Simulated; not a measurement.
# NiH3, PBE: a self-consistent calculation at fixed positions

Program: an electronic-structure code (development build), plane waves with its own PAW datasets. The cell is a crystal's, with a point defect. It was generated, and needn't be a real material.

## Input

Lengths are in Å, energies in eV and positions fractional. Keys for the starting density, mixing and convergence are left out.

```yaml
crystal:
  lattice:
    - [3.45505, -0.090117, -0.112576]
    - [-0.090117, 3.381371, -0.059878]
    - [-0.112576, -0.059878, 3.471781]
  atoms:
    - { symbol: Ni, position: [0.986768, 0.934448, 0.034192] }
    - { symbol: H, position: [0.554439, 0.021625, 0.98996] }
    - { symbol: H, position: [0.029093, 0.436155, 0.990216] }
    - { symbol: H, position: [0.031277, 0.965173, 0.47875] }
kpoints:
  mp_grid: { grid: [5, 5, 5], shift: [0.5, 0.5, 0.0] }
magnetization:
  spin_polarized: false
scf:
  occupations: { method: fermi_dirac }
  lower_state_search: "off"
hamiltonian:
  pseudopotentials: { kind: paw }
  xc: pbe
basis:
  ecutwfc: 420
```

## Result

- Free energy: -5885.5500 eV per cell, -1471.3875 eV per atom (its zero depends on the PAW datasets)
- Energy extrapolated to zero smearing: -5885.5313 eV per cell
- Valence electrons: 21
- k-points at the start of the run: 63
- Spin: not polarised

Electrons near each atom are the smooth valence density's integral over a sphere (radii in Å: Ni 1.38, H 0.66). The spheres may overlap, only waves up to 11 Å⁻¹ are summed, and the values aren't ionic charges.

| Atom | Electrons |
|---|---|
| Ni 1 | 17.68 |
| H 2 | 0.63 |
| H 3 | 0.63 |
| H 4 | 0.64 |

Long-wave Fourier components of the smooth valence density, as its integral over the cell times exp(-iG·r), in electrons:

| h k l | d, Å | Re | Im |
|---|---|---|---|
| 0 0 1 | 3.465 | 14.7 | -3.13 |
| 1 0 0 | 3.446 | 15.0 | 1.21 |
| 0 1 0 | 3.376 | 13.7 | 5.44 |
| 1 0 -1 | 2.528 | 11.3 | 3.98 |
| 1 -1 0 | 2.480 | 11.0 | -3.67 |
| 0 1 -1 | 2.465 | 9.29 | 6.81 |
| 0 1 1 | 2.374 | 11.2 | 1.81 |
| 1 0 1 | 2.366 | 11.2 | -1.45 |
| 1 1 0 | 2.349 | 9.90 | 5.75 |
| 1 -1 -1 | 2.036 | 9.46 | -0.53 |
| 1 1 -1 | 2.012 | 6.75 | 7.07 |
| 1 -1 1 | 1.998 | 7.80 | -5.02 |
| 1 1 1 | 1.883 | 8.50 | 2.72 |
| 0 0 2 | 1.732 | 9.33 | -3.62 |

This state isn't known to be the ground state.
